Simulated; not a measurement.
# B2Lu, r2SCAN: a self-consistent calculation at fixed positions

Program: an electronic-structure code (development build), plane waves with its own PAW datasets. The cell is strained, with displaced atoms. It was generated, and needn't be a real material.

## Input

Lengths are in Å, energies in eV and positions fractional. Keys for the starting density, mixing and convergence are left out.

```yaml
crystal:
  lattice:
    - [3.3319, 0.045605, 0.017303]
    - [-1.626455, 2.911585, 0.006304]
    - [0.019767, 0.019728, 3.795025]
  atoms:
    - { symbol: B, position: [0.311522, 0.70043, 0.490873] }
    - { symbol: B, position: [0.502741, 0.239337, 0.509616] }
    - { symbol: Lu, position: [0.013543, 0.910473, 0.028245] }
kpoints:
  mp_grid: { grid: [6, 6, 5], shift: [0.0, 0.0, 0.5] }
magnetization:
  spin_polarized: false
scf:
  occupations: { method: fermi_dirac }
  lower_state_search: "off"
hamiltonian:
  pseudopotentials: { kind: paw }
  xc: r2scan
basis:
  ecutwfc: 500
```

## Result

- Free energy: -15057.3609 eV per cell, -5019.1203 eV per atom (its zero depends on the PAW datasets)
- Energy extrapolated to zero smearing: -15057.3441 eV per cell
- Valence electrons: 31
- k-points at the start of the run: 92
- Spin: not polarised

Electrons near each atom are the smooth valence density's integral over a sphere (radii in Å: B 1.15, Lu 1.40). The spheres may overlap, only waves up to 11 Å⁻¹ are summed, and the values aren't ionic charges.

| Atom | Electrons |
|---|---|
| B 1 | 3.10 |
| B 2 | 3.06 |
| Lu 3 | 23.17 |

Long-wave Fourier components of the smooth valence density, as the integral over the cell of the density times exp(-iG·r), in electrons:

| h k l | d, Å | Re | Im |
|---|---|---|---|
| 0 0 1 | 3.795 | 15.3 | -3.44 |
| 0 1 0 | 2.933 | 14.1 | 9.02 |
| 1 0 0 | 2.931 | 15.0 | -2.74 |
| 1 -1 0 | 2.864 | 12.2 | -10.6 |
| 1 0 1 | 2.335 | 15.0 | -2.97 |
| 0 1 1 | 2.332 | 13.6 | 5.47 |
| 0 1 -1 | 2.310 | 10.6 | 9.64 |
| 1 0 -1 | 2.304 | 15.4 | 2.13 |
| 1 -1 1 | 2.290 | 10.5 | -10.1 |
| 1 -1 -1 | 2.281 | 13.3 | -6.17 |
| 0 0 2 | 1.897 | 11.7 | -4.07 |
| 1 1 0 | 1.707 | 9.37 | 4.89 |
| 1 -2 0 | 1.667 | 3.62 | -9.43 |
| 2 -1 0 | 1.665 | 7.63 | -6.43 |

This state isn't known to be the ground state.
